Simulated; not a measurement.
# Pd2Nd2, r2SCAN +U: a self-consistent calculation at fixed positions

Program: an electronic-structure code (development build), plane waves with its own PAW datasets. The cell is a known structure type with other elements put in, at an estimated volume. It was generated, and needn't be a real material.

## Input

Lengths are in Å, energies in eV and positions fractional. Keys for the starting density, mixing and convergence are left out.

```yaml
crystal:
  lattice:
    - [3.537906, 0.0, 0.0]
    - [0.0, 7.075812, 0.0]
    - [0.0, 0.0, 3.537906]
  atoms:
    - { symbol: Pd, position: [0.0, 0.0, 0.0], spin: 1.0 }
    - { symbol: Pd, position: [0.0, 0.5, 0.0], spin: 1.0 }
    - { symbol: Nd, position: [0.5, 0.25, 0.5], spin: 3.0 }
    - { symbol: Nd, position: [0.5, 0.75, 0.5], spin: 3.0 }
kpoints:
  mp_grid: { grid: [5, 3, 5], shift: [0.5, 0.0, 0.5] }
magnetization:
  spin_polarized: true
  magnetic_field: 114.18
scf:
  occupations: { method: methfessel_paxton, width: 0.1 }
hamiltonian:
  pseudopotentials: { kind: paw }
  xc: r2scan
  hubbard:
    projectors: all-electron-ortho-atomic
    sites:
      - { species: Nd, l: f, u_eff: 3.0 }
      - { species: Pd, l: d, u_eff: 2.07 }
basis:
  ecutwfc: 500
```

## Result

- Free energy: -28663.2599 eV per cell, -7165.8150 eV per atom (its zero depends on the PAW datasets)
- Energy extrapolated to zero smearing: -28663.2606 eV per cell
- Valence electrons: 64
- k-points at the start of the run: 38 (the crystal's symmetry wasn't imposed)
- Spin: collinear
- Total spin moment of the cell: about 6.4 μB

Electrons near each atom are the smooth valence density's integral over a sphere (radii in Å: Pd 1.40, Nd 1.40). The spheres may overlap, only waves up to 11 Å⁻¹ are summed, and the values aren't ionic charges. The spin moments are the program's own, from other spheres that don't overlap.

| Atom | Electrons | Spin moment, μB |
|---|---|---|
| Pd 1 | 17.42 | -0.04 |
| Pd 2 | 17.42 | -0.04 |
| Nd 3 | 11.49 | 3.09 |
| Nd 4 | 11.49 | 3.09 |

Long-wave Fourier components of the smooth valence density, as the integral over the cell of the density times exp(-iG·r), in electrons:

| h k l | d, Å | Re | Im |
|---|---|---|---|
| 0 0 1 | 3.538 | 10.8 | 0.00 |
| 0 2 0 | 3.538 | 10.8 | 0.00 |
| 1 0 0 | 3.538 | 10.8 | 0.00 |
| 0 2 1 | 2.502 | 29.7 | 0.00 |
| 0 2 -1 | 2.502 | 29.7 | 0.00 |
| 1 0 1 | 2.502 | 29.7 | 0.00 |
| 1 0 -1 | 2.502 | 29.7 | 0.00 |
| 1 2 0 | 2.502 | 29.7 | 0.00 |
| 1 -2 0 | 2.502 | 29.7 | 0.00 |
| 1 2 1 | 2.043 | 8.35 | 0.00 |
| 1 2 -1 | 2.043 | 8.36 | 0.00 |
| 1 -2 1 | 2.043 | 8.36 | 0.00 |
| 1 -2 -1 | 2.043 | 8.35 | 0.00 |
| 0 0 2 | 1.769 | 16.2 | 0.00 |

This state isn't known to be the ground state. An open f shell has many self-consistent states, and a run often ends in a higher one.
